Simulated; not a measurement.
# CuCoP2O7, a composed functional: a self-consistent calculation at fixed positions

Program: an electronic-structure code (development build), plane waves with its own PAW datasets. The cell is strained, with displaced atoms. It was generated, and needn't be a real material.

## Input

Lengths are in Å, energies in eV and positions fractional. Keys for the starting density, mixing and convergence are left out.

```yaml
crystal:
  lattice:
    - [1.924336, -4.196577, 0.02905]
    - [2.721249, 1.97978, 4.216489]
    - [-2.714505, -2.044838, 4.260343]
  atoms:
    - { symbol: Cu, position: [0.716738, 0.925207, 0.543627] }
    - { symbol: Co, position: [0.697585, 0.276026, 0.866383] }
    - { symbol: P, position: [0.34359, 0.400989, 0.424489] }
    - { symbol: P, position: [0.15087, 0.80884, 0.028042] }
    - { symbol: O, position: [0.985926, 0.252396, 0.575906] }
    - { symbol: O, position: [0.454319, 0.293448, 0.225418] }
    - { symbol: O, position: [0.506905, 0.500546, 0.585522] }
    - { symbol: O, position: [0.243963, 0.531077, 0.175114] }
    - { symbol: O, position: [0.444373, 0.993884, 0.855317] }
    - { symbol: O, position: [0.984143, 0.6595, 0.866437] }
    - { symbol: O, position: [0.950822, 0.981893, 0.160377] }
kpoints:
  mp_grid: { grid: [4, 4, 4], shift: [0.5, 0.0, 0.0] }
magnetization:
  spin_polarized: false
scf:
  occupations: { method: fermi_dirac }
  lower_state_search: "off"
hamiltonian:
  pseudopotentials: { kind: paw }
  xc: { exchange: { pbe: 0.12, b88: 0.88 }, correlation: pbesol }
basis:
  ecutwfc: 420
```

## Result

- Free energy: -17278.4959 eV per cell, -1570.7724 eV per atom (its zero depends on the PAW datasets)
- Energy extrapolated to zero smearing: -17278.3734 eV per cell
- Valence electrons: 88
- k-points at the start of the run: 32
- Spin: not polarised

Electrons near each atom are the smooth valence density's integral over a sphere (radii in Å: Cu 1.40, Co 1.39, P 1.39, O 0.95). The spheres may overlap, only waves up to 11 Å⁻¹ are summed, and the values aren't ionic charges.

| Atom | Electrons |
|---|---|
| Cu 1 | 18.21 |
| Co 2 | 16.66 |
| P 3 | 10.50 |
| P 4 | 8.40 |
| O 5 | 5.72 |
| O 6 | 6.05 |
| O 7 | 6.03 |
| O 8 | 6.05 |
| O 9 | 5.85 |
| O 10 | 5.83 |
| O 11 | 5.74 |

Long-wave Fourier components of the smooth valence density, as its integral over the cell times exp(-iG·r), in electrons:

| h k l | d, Å | Re | Im |
|---|---|---|---|
| 0 0 1 | 5.236 | -2.39 | 12.6 |
| 0 1 0 | 5.197 | 6.92 | -10.2 |
| 1 0 0 | 4.518 | -7.41 | 19.5 |
| 0 1 1 | 4.238 | -3.12 | -1.04 |
| 1 0 1 | 3.751 | -13.9 | -12.8 |
| 1 -1 0 | 3.704 | -3.15 | 7.95 |
| 0 1 -1 | 3.309 | -10.0 | -8.84 |
| 1 1 0 | 3.175 | 7.50 | 24.0 |
| 1 0 -1 | 3.165 | 21.4 | -5.38 |
| 1 1 1 | 3.109 | 19.6 | -1.87 |
| 1 -1 -1 | 3.073 | -22.0 | -9.14 |
| 1 -1 1 | 2.978 | -14.6 | -39.9 |
| 0 0 2 | 2.618 | 6.77 | -2.11 |
| 0 1 2 | 2.606 | 17.8 | 3.68 |

This state isn't known to be the ground state.
